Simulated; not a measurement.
# MgBr2, a composed functional: a self-consistent calculation at fixed positions

Program: an electronic-structure code (development build), plane waves with its own PAW datasets. The cell is strained, with displaced atoms. It was generated, and needn't be a real material.

## Input

Lengths are in Å, energies in eV and positions fractional. Keys for the starting density, mixing and convergence are left out.

```yaml
crystal:
  lattice:
    - [3.661102, 0.059539, -0.117451]
    - [-1.778989, 3.185551, 0.140466]
    - [-0.192978, 0.155081, 6.205887]
  atoms:
    - { symbol: Mg, position: [0.032223, 0.928114, 0.014114] }
    - { symbol: Br, position: [0.284643, 0.656257, 0.235572] }
    - { symbol: Br, position: [0.757891, 0.37396, 0.749934] }
kpoints:
  mp_grid: { grid: [4, 4, 2], shift: [0, 0, 0] }
magnetization:
  spin_polarized: false
scf:
  occupations: { method: fermi_dirac }
hamiltonian:
  pseudopotentials: { kind: paw }
  xc: { exchange: pbe, correlation: pbe, exx: { coeff: 0.302 } }
basis:
  ecutwfc: 420
```

## Result

The hybrid ran on the mesh above. Its free energy and density were then corrected to a 6×6×3 mesh, by adding the change that a PBE run showed between the two meshes.

- Free energy: -7498.4553 eV per cell, -2499.4851 eV per atom (its zero depends on the PAW datasets)
- Valence electrons: 24
- k-points at the start of the run: 20
- Spin: not polarised

Electrons near each atom are the smooth valence density's integral over a sphere (radii in Å: Mg 1.40, Br 1.40). The spheres may overlap, only waves up to 11 Å⁻¹ are summed, and the values aren't ionic charges.

| Atom | Electrons |
|---|---|
| Mg 1 | 9.43 |
| Br 2 | 6.33 |
| Br 3 | 6.18 |

Long-wave Fourier components of the smooth valence density, as its integral over the cell times exp(-iG·r), in electrons:

| h k l | d, Å | Re | Im |
|---|---|---|---|
| 0 0 1 | 6.190 | 9.32 | -0.71 |
| 1 0 0 | 3.224 | 6.61 | -1.43 |
| 0 1 0 | 3.211 | 2.42 | 3.62 |
| 1 -1 0 | 3.130 | 1.11 | -4.24 |
| 0 0 2 | 3.095 | 0.99 | -1.83 |
| 0 1 1 | 2.913 | 10.5 | 2.31 |
| 1 0 -1 | 2.896 | 12.2 | -1.75 |
| 1 -1 -1 | 2.888 | 1.90 | -3.48 |
| 1 0 1 | 2.824 | 1.49 | -1.55 |
| 0 1 -1 | 2.792 | 1.79 | 4.15 |
| 1 -1 1 | 2.707 | 7.87 | -4.50 |
| 1 -1 -2 | 2.295 | 7.34 | -3.15 |
| 0 1 2 | 2.289 | 8.06 | 1.64 |
| 1 0 -2 | 2.268 | 6.82 | -0.23 |

This state isn't known to be the ground state.
